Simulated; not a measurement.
# I4Tl2Ag2, PBE: a self-consistent calculation at fixed positions

Program: an electronic-structure code (development build), plane waves with its own PAW datasets. The cell matches entry 1509391 of the Crystallography Open Database, at 0.970 times its volume per atom.

## Input

Lengths are in Å, energies in eV and positions fractional. Keys for the starting density, mixing and convergence are left out.

```yaml
crystal:
  lattice:
    - [-4.128502, 4.128502, 3.791886]
    - [4.128502, -4.128502, 3.791886]
    - [4.128502, 4.128502, -3.791886]
  atoms:
    - { symbol: I, position: [0.682, 0.182, 0.864] }
    - { symbol: I, position: [0.182, 0.318, 0.5] }
    - { symbol: I, position: [0.318, 0.818, 0.136] }
    - { symbol: I, position: [0.818, 0.682, 0.5] }
    - { symbol: Tl, position: [0.25, 0.25, 0.0] }
    - { symbol: Tl, position: [0.75, 0.75, 0.0] }
    - { symbol: Ag, position: [0.25, 0.75, 0.5] }
    - { symbol: Ag, position: [0.75, 0.25, 0.5] }
kpoints:
  mp_grid: { grid: [3, 3, 3], shift: [0.5, 0.5, 0.5] }
magnetization:
  spin_polarized: false
scf:
  occupations: { method: gaussian, width: 0.0169 }
  lower_state_search: "off"
hamiltonian:
  pseudopotentials: { kind: paw }
  xc: pbe
basis:
  ecutwfc: 420
```

## Result

- Free energy: -68124.4486 eV per cell, -8515.5561 eV per atom (its zero depends on the PAW datasets)
- Energy extrapolated to zero smearing: -68124.4486 eV per cell
- Valence electrons: 132
- k-points at the start of the run: 6
- Spin: not polarised

Electrons near each atom are the smooth valence density's integral over a sphere (radii in Å: I 1.40, Tl 1.40, Ag 1.40). The spheres may overlap, only waves up to 11 Å⁻¹ are summed, and the values aren't ionic charges.

| Atom | Electrons |
|---|---|
| I 1 | 15.09 |
| I 2 | 15.09 |
| I 3 | 15.09 |
| I 4 | 15.09 |
| Tl 5 | 11.14 |
| Tl 6 | 11.14 |
| Ag 7 | 17.98 |
| Ag 8 | 17.98 |

Long-wave Fourier components of the smooth valence density, as its integral over the cell times exp(-iG·r), in electrons:

| h k l | d, Å | Re | Im |
|---|---|---|---|
| 0 0 1 | 5.839 | -22.4 | 0.00 |
| 1 -1 0 | 5.839 | -22.4 | 0.00 |
| 1 -1 1 | 4.128 | 15.0 | 0.00 |
| 1 -1 -1 | 4.128 | 15.0 | 0.00 |
| 1 1 -1 | 3.792 | 2.18 | 0.00 |
| 0 1 1 | 3.320 | 30.1 | 0.00 |
| 0 1 -2 | 3.320 | -30.1 | 0.00 |
| 1 0 1 | 3.320 | -30.1 | 0.00 |
| 1 0 -2 | 3.320 | 30.1 | 0.00 |
| 1 -2 0 | 3.320 | -30.1 | 0.00 |
| 1 -2 1 | 3.320 | 30.1 | 0.00 |
| 2 -1 0 | 3.320 | 30.1 | 0.00 |
| 2 -1 -1 | 3.320 | -30.1 | 0.00 |
| 0 2 -1 | 3.180 | 4.38 | 0.00 |

This state isn't known to be the ground state.
